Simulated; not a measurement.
# Zn2Pd4Dy4, BLYP: a self-consistent calculation at fixed positions

Program: an electronic-structure code (development build), plane waves with its own PAW datasets. The cell is a known structure type with other elements put in, at an estimated volume. It was generated, and needn't be a real material.

## Input

Lengths are in Å, energies in eV and positions fractional. Keys for the starting density, mixing and convergence are left out.

```yaml
crystal:
  lattice:
    - [7.234063, 0.0, 0.0]
    - [0.0, 7.234063, 0.0]
    - [0.0, 0.0, 3.522858]
  atoms:
    - { symbol: Zn, position: [0.0, 0.0, 0.0] }
    - { symbol: Zn, position: [0.5, 0.5, 0.0] }
    - { symbol: Pd, position: [0.377, 0.877, 0.0] }
    - { symbol: Pd, position: [0.123, 0.377, 0.0] }
    - { symbol: Pd, position: [0.623, 0.123, 0.0] }
    - { symbol: Pd, position: [0.877, 0.623, 0.0] }
    - { symbol: Dy, position: [0.1763, 0.6763, 0.5] }
    - { symbol: Dy, position: [0.3237, 0.1763, 0.5] }
    - { symbol: Dy, position: [0.8237, 0.3237, 0.5] }
    - { symbol: Dy, position: [0.6763, 0.8237, 0.5] }
kpoints:
  mp_grid: { grid: [3, 3, 5], shift: [0.5, 0.5, 0.0] }
magnetization:
  spin_polarized: false
scf:
  occupations: { method: fermi_dirac }
  lower_state_search: "off"
hamiltonian:
  pseudopotentials: { kind: paw }
  xc: blyp
basis:
  ecutwfc: 420
```

## Result

- Free energy: -77107.8844 eV per cell, -7710.7884 eV per atom (its zero depends on the PAW datasets)
- Energy extrapolated to zero smearing: -77106.4996 eV per cell
- Valence electrons: 176
- k-points at the start of the run: 9
- Spin: not polarised

Electrons near each atom are the smooth valence density's integral over a sphere (radii in Å: Zn 1.40, Pd 1.40, Dy 1.40). The spheres may overlap, only waves up to 11 Å⁻¹ are summed, and the values aren't ionic charges.

| Atom | Electrons |
|---|---|
| Zn 1 | 11.27 |
| Zn 2 | 11.27 |
| Pd 3 | 17.63 |
| Pd 4 | 17.63 |
| Pd 5 | 17.63 |
| Pd 6 | 17.63 |
| Dy 7 | 18.17 |
| Dy 8 | 18.17 |
| Dy 9 | 18.17 |
| Dy 10 | 18.17 |

Long-wave Fourier components of the smooth valence density, as its integral over the cell times exp(-iG·r), in electrons:

| h k l | d, Å | Re | Im |
|---|---|---|---|
| 1 1 0 | 5.115 | -23.9 | 0.00 |
| 1 -1 0 | 5.115 | -23.9 | 0.00 |
| 0 2 0 | 3.617 | -14.5 | 0.00 |
| 2 0 0 | 3.617 | -14.5 | 0.00 |
| 0 0 1 | 3.523 | 14.5 | 0.00 |
| 1 2 0 | 3.235 | -3.71 | 0.00 |
| 1 -2 0 | 3.235 | 3.71 | 0.00 |
| 2 1 0 | 3.235 | 3.71 | 0.00 |
| 2 -1 0 | 3.235 | -3.71 | 0.00 |
| 1 1 1 | 2.901 | 3.23 | 0.00 |
| 1 1 -1 | 2.901 | 3.23 | 0.00 |
| 1 -1 1 | 2.901 | 3.23 | 0.00 |
| 1 -1 -1 | 2.901 | 3.23 | 0.00 |
| 2 2 0 | 2.558 | 31.6 | 0.00 |

A later search on this cell and these settings reached a state 1.6 meV per atom lower, so the state above isn't the ground state.
